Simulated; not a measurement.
# Sb2Mn2Eu, PBE: a self-consistent calculation at fixed positions

Program: an electronic-structure code (development build), plane waves with its own PAW datasets. The cell is strained, with displaced atoms. It was generated, and needn't be a real material.

## Input

Lengths are in Å, energies in eV and positions fractional. Keys for the starting density, mixing and convergence are left out.

```yaml
crystal:
  lattice:
    - [4.45606, -0.002048, 0.04339]
    - [-2.229804, 3.789447, -0.164988]
    - [0.072728, -0.277337, 7.77161]
  atoms:
    - { symbol: Sb, position: [0.347099, 0.666981, 0.266417] }
    - { symbol: Sb, position: [0.672794, 0.329442, 0.744308] }
    - { symbol: Mn, position: [0.3189, 0.662821, 0.616669] }
    - { symbol: Mn, position: [0.66866, 0.320231, 0.374297] }
    - { symbol: Eu, position: [0.004259, 0.997383, 0.002209] }
kpoints:
  mp_grid: { grid: [5, 5, 3], shift: [0.5, 0.5, 0.5] }
magnetization:
  spin_polarized: false
scf:
  occupations: { method: fermi_dirac }
  lower_state_search: "off"
hamiltonian:
  pseudopotentials: { kind: paw }
  xc: pbe
basis:
  ecutwfc: 420
```

## Result

- Free energy: -29525.1852 eV per cell, -5905.0370 eV per atom (its zero depends on the PAW datasets)
- Energy extrapolated to zero smearing: -29524.5703 eV per cell
- Valence electrons: 77
- k-points at the start of the run: 38
- Spin: not polarised

Electrons near each atom are the smooth valence density's integral over a sphere (radii in Å: Sb 1.40, Mn 1.40, Eu 1.40). The spheres may overlap, only waves up to 11 Å⁻¹ are summed, and the values aren't ionic charges.

| Atom | Electrons |
|---|---|
| Sb 1 | 13.25 |
| Sb 2 | 13.21 |
| Mn 3 | 14.17 |
| Mn 4 | 14.20 |
| Eu 5 | 14.70 |

Long-wave Fourier components of the smooth valence density, as its integral over the cell times exp(-iG·r), in electrons:

| h k l | d, Å | Re | Im |
|---|---|---|---|
| 0 0 1 | 7.755 | -7.05 | -0.73 |
| 0 0 2 | 3.877 | -8.36 | 1.17 |
| 1 0 0 | 3.839 | -10.2 | -0.04 |
| 1 -1 0 | 3.838 | -12.2 | 0.45 |
| 0 1 0 | 3.781 | -9.91 | -0.53 |
| 1 -1 1 | 3.516 | 25.3 | -2.62 |
| 0 1 -1 | 3.501 | 15.6 | 0.10 |
| 1 0 -1 | 3.469 | 21.9 | -0.72 |
| 1 0 1 | 3.412 | 15.7 | 2.55 |
| 1 -1 -1 | 3.369 | 16.0 | -0.59 |
| 0 1 1 | 3.304 | 21.7 | -0.85 |
| 0 1 -2 | 2.812 | 1.29 | 1.27 |
| 1 -1 2 | 2.804 | 30.9 | -0.83 |
| 1 0 -2 | 2.757 | 32.5 | -0.24 |

This state isn't known to be the ground state.
